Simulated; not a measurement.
# Ba3Er4O9, a composed functional: a self-consistent calculation at fixed positions

Program: an electronic-structure code (development build), plane waves with its own PAW datasets. The cell is a known structure type with other elements put in, at an estimated volume. It was generated, and needn't be a real material.

## Input

Lengths are in Å, energies in eV and positions fractional. Keys for the starting density, mixing and convergence are left out.

```yaml
crystal:
  lattice:
    - [6.165511, 0.0, 0.0]
    - [-3.082756, 5.339494, 0.0]
    - [0.0, -3.559659, 8.45572]
  atoms:
    - { symbol: Ba, position: [0.0, 0.0, 0.0] }
    - { symbol: Ba, position: [0.1691, 0.3382, 0.5073] }
    - { symbol: Ba, position: [0.5853, 0.1706, 0.7559] }
    - { symbol: Er, position: [0.4404, 0.8808, 0.3212] }
    - { symbol: Er, position: [0.876, 0.752, 0.628] }
    - { symbol: Er, position: [0.7443, 0.4886, 0.2329] }
    - { symbol: Er, position: [0.3154, 0.6308, 0.9462] }
    - { symbol: O, position: [0.179, 0.214, 0.783] }
    - { symbol: O, position: [0.569, 0.748, 0.783] }
    - { symbol: O, position: [0.035, 0.604, 0.783] }
    - { symbol: O, position: [0.119, 0.739, 0.45] }
    - { symbol: O, position: [0.711, 0.83, 0.45] }
    - { symbol: O, position: [0.62, 0.331, 0.45] }
    - { symbol: O, position: [0.078, 0.494, 0.126] }
    - { symbol: O, position: [0.632, 0.71, 0.126] }
    - { symbol: O, position: [0.416, 0.048, 0.126] }
kpoints:
  mp_grid: { grid: [4, 4, 2], shift: [0.0, 0.0, 0.5] }
magnetization:
  spin_polarized: false
scf:
  occupations: { method: fermi_dirac }
  lower_state_search: standard
hamiltonian:
  pseudopotentials: { kind: paw }
  xc: { exchange: r2scan, correlation: pbesol }
basis:
  ecutwfc: 500
```

## Result

- Free energy: -71512.4824 eV per cell, -4469.5301 eV per atom (its zero depends on the PAW datasets)
- Energy extrapolated to zero smearing: -71511.7560 eV per cell
- Valence electrons: 172
- k-points at the start of the run: 16
- Spin: not polarised

Electrons near each atom are the smooth valence density's integral over a sphere (radii in Å: Ba 1.40, Er 1.40, O 0.95). The spheres may overlap, only waves up to 11 Å⁻¹ are summed, and the values aren't ionic charges.

| Atom | Electrons |
|---|---|
| Ba 1 | 7.45 |
| Ba 2 | 7.34 |
| Ba 3 | 7.37 |
| Er 4 | 20.02 |
| Er 5 | 20.08 |
| Er 6 | 19.93 |
| Er 7 | 20.14 |
| O 8 | 5.71 |
| O 9 | 5.71 |
| O 10 | 5.71 |
| O 11 | 5.70 |
| O 12 | 5.70 |
| O 13 | 5.70 |
| O 14 | 5.70 |
| O 15 | 5.70 |
| O 16 | 5.70 |

Long-wave Fourier components of the smooth valence density, as its integral over the cell times exp(-iG·r), in electrons:

| h k l | d, Å | Re | Im |
|---|---|---|---|
| 0 0 1 | 8.456 | -1.94 | -9.13 |
| 0 1 -1 | 5.225 | -10.2 | -5.56 |
| 1 0 0 | 5.225 | -10.2 | 5.56 |
| 1 -1 0 | 5.225 | -10.2 | -5.56 |
| 0 1 0 | 4.921 | -16.2 | 44.5 |
| 1 0 -1 | 4.921 | -16.2 | -44.5 |
| 1 -1 1 | 4.921 | -16.2 | 44.5 |
| 0 0 2 | 4.228 | -11.2 | 3.01 |
| 0 1 -2 | 4.085 | 3.71 | -2.08 |
| 1 -1 -1 | 4.085 | 3.71 | -2.08 |
| 1 0 1 | 4.085 | 3.71 | 2.08 |
| 0 1 1 | 3.678 | -13.1 | -0.75 |
| 1 0 -2 | 3.678 | -13.1 | 0.75 |
| 1 -1 2 | 3.678 | -13.1 | -0.75 |

This state isn't known to be the ground state.
